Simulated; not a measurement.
# Co4B12V4, PBE: a self-consistent calculation at fixed positions

Program: an electronic-structure code (development build), plane waves with its own PAW datasets. The cell is a slab in vacuum. It was generated, and needn't be a real material.

## Input

Lengths are in Å, energies in eV and positions fractional. Keys for the starting density, mixing and convergence are left out.

```yaml
crystal:
  lattice:
    - [3.123211, 0.0, 0.0]
    - [0.04125, -3.071306, 0.0]
    - [0.0, 0.0, 29.281384]
  atoms:
    - { symbol: Co, position: [0.333587, 0.717772, 0.111746] }
    - { symbol: Co, position: [0.65398, 0.793759, 0.417479] }
    - { symbol: Co, position: [0.821764, 0.263857, 0.055333] }
    - { symbol: Co, position: [0.18275, 0.267638, 0.362684] }
    - { symbol: B, position: [0.837324, 0.759205, 0.142605] }
    - { symbol: B, position: [0.151243, 0.785678, 0.452371] }
    - { symbol: B, position: [0.351023, 0.25033, 0.022624] }
    - { symbol: B, position: [0.78193, 0.260372, 0.328296] }
    - { symbol: V, position: [0.290252, 0.75761, 0.278962] }
    - { symbol: V, position: [0.577419, 0.761212, 0.589181] }
    - { symbol: V, position: [0.280603, 0.247617, 0.193048] }
    - { symbol: V, position: [0.603657, 0.304581, 0.498882] }
    - { symbol: B, position: [0.422076, 0.78469, 0.039626] }
    - { symbol: B, position: [0.677634, 0.784993, 0.347085] }
    - { symbol: B, position: [0.802246, 0.232722, 0.12802] }
    - { symbol: B, position: [0.164555, 0.310202, 0.436155] }
    - { symbol: B, position: [0.748431, 0.756185, 0.226562] }
    - { symbol: B, position: [0.110874, 0.825204, 0.532323] }
    - { symbol: B, position: [0.693073, 0.234397, 0.252915] }
    - { symbol: B, position: [0.102941, 0.318382, 0.558002] }
kpoints:
  mp_grid: { grid: [6, 6, 1], shift: [0.5, 0.0, 0.0] }
magnetization:
  spin_polarized: false
scf:
  occupations: { method: fermi_dirac }
  lower_state_search: "off"
hamiltonian:
  pseudopotentials: { kind: paw }
  xc: pbe
basis:
  ecutwfc: 420
```

## Result

- Free energy: -34025.3122 eV per cell, -1701.2656 eV per atom (its zero depends on the PAW datasets)
- Energy extrapolated to zero smearing: -34025.1202 eV per cell
- Valence electrons: 156
- k-points at the start of the run: 18
- Spin: not polarised

Electrons near each atom are the smooth valence density's integral over a sphere (radii in Å: Co 1.39, B 1.15, V 1.40). The spheres may overlap, only waves up to 11 Å⁻¹ are summed, and the values aren't ionic charges.

| Atom | Electrons |
|---|---|
| Co 1 | 17.70 |
| Co 2 | 17.60 |
| Co 3 | 17.66 |
| Co 4 | 17.70 |
| B 5 | 3.92 |
| B 6 | 3.76 |
| B 7 | 3.63 |
| B 8 | 4.01 |
| V 9 | 12.63 |
| V 10 | 12.12 |
| V 11 | 12.35 |
| V 12 | 12.38 |
| B 13 | 3.39 |
| B 14 | 3.38 |
| B 15 | 3.50 |
| B 16 | 3.48 |
| B 17 | 3.30 |
| B 18 | 3.23 |
| B 19 | 3.36 |
| B 20 | 3.24 |

Long-wave Fourier components of the smooth valence density, as its integral over the cell times exp(-iG·r), in electrons:

| h k l | d, Å | Re | Im |
|---|---|---|---|
| 0 0 1 | 29.281 | -22.8 | -73.0 |
| 0 0 2 | 14.641 | 23.9 | -14.2 |
| 0 0 3 | 9.761 | -3.70 | -26.9 |
| 0 0 4 | 7.320 | -16.8 | -21.6 |
| 0 0 5 | 5.856 | 4.05 | -4.31 |
| 0 0 6 | 4.880 | -20.7 | -12.0 |
| 0 0 7 | 4.183 | -3.56 | 0.82 |
| 0 0 8 | 3.660 | 0.45 | 1.41 |
| 0 0 9 | 3.253 | -12.7 | -7.35 |
| 1 0 0 | 3.123 | -18.9 | -6.16 |
| 1 0 1 | 3.105 | -7.04 | -4.17 |
| 1 0 -1 | 3.105 | 29.8 | -8.39 |
| 0 1 0 | 3.071 | -2.50 | -0.20 |
| 0 1 1 | 3.054 | -5.85 | -7.95 |

This state isn't known to be the ground state.
